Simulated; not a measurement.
# Cu2Se4, PBEsol: a self-consistent calculation at fixed positions

Program: an electronic-structure code (development build), plane waves with its own PAW datasets. The cell is strained, with displaced atoms. It was generated, and needn't be a real material.

## Input

Lengths are in Å, energies in eV and positions fractional. Keys for the starting density, mixing and convergence are left out.

```yaml
crystal:
  lattice:
    - [4.923746, -0.023012, 0.032516]
    - [-0.028373, 6.229208, 0.030733]
    - [0.02429, 0.018619, 3.768125]
  atoms:
    - { symbol: Cu, position: [0.993612, 0.998831, 0.971812] }
    - { symbol: Cu, position: [0.505344, 0.512978, 0.485852] }
    - { symbol: Se, position: [0.21358, 0.371301, 0.057883] }
    - { symbol: Se, position: [0.814058, 0.614009, 0.985478] }
    - { symbol: Se, position: [0.696298, 0.100485, 0.489161] }
    - { symbol: Se, position: [0.28863, 0.895629, 0.498061] }
kpoints:
  mp_grid: { grid: [4, 3, 5], shift: [0.0, 0.5, 0.5] }
magnetization:
  spin_polarized: false
scf:
  occupations: { method: fermi_dirac }
  lower_state_search: "off"
hamiltonian:
  pseudopotentials: { kind: paw }
  xc: pbesol
basis:
  ecutwfc: 420
```

## Result

- Free energy: -34874.7887 eV per cell, -5812.4648 eV per atom (its zero depends on the PAW datasets)
- Energy extrapolated to zero smearing: -34874.7339 eV per cell
- Valence electrons: 102
- k-points at the start of the run: 31
- Spin: not polarised

Electrons near each atom are the smooth valence density's integral over a sphere (radii in Å: Cu 1.40, Se 1.40). The spheres may overlap, only waves up to 11 Å⁻¹ are summed, and the values aren't ionic charges.

| Atom | Electrons |
|---|---|
| Cu 1 | 18.73 |
| Cu 2 | 18.60 |
| Se 3 | 14.98 |
| Se 4 | 14.98 |
| Se 5 | 15.03 |
| Se 6 | 15.05 |

Long-wave Fourier components of the smooth valence density, as its integral over the cell times exp(-iG·r), in electrons:

| h k l | d, Å | Re | Im |
|---|---|---|---|
| 0 1 0 | 6.229 | 2.26 | 0.89 |
| 1 0 0 | 4.923 | 0.64 | 0.16 |
| 1 -1 0 | 3.880 | 22.7 | -0.83 |
| 1 1 0 | 3.845 | 18.6 | 0.33 |
| 0 0 1 | 3.768 | -1.02 | -2.83 |
| 0 1 1 | 3.238 | -8.05 | 3.67 |
| 0 1 -1 | 3.210 | -0.31 | -6.81 |
| 0 2 0 | 3.114 | 36.6 | -1.92 |
| 1 0 1 | 3.011 | 37.4 | 4.12 |
| 1 0 -1 | 2.973 | 45.4 | -3.17 |
| 1 1 1 | 2.713 | -21.7 | 5.46 |
| 1 -1 1 | 2.709 | 28.5 | -1.14 |
| 1 -1 -1 | 2.697 | 20.0 | -1.49 |
| 1 1 -1 | 2.669 | -26.3 | -0.96 |

This state isn't known to be the ground state.
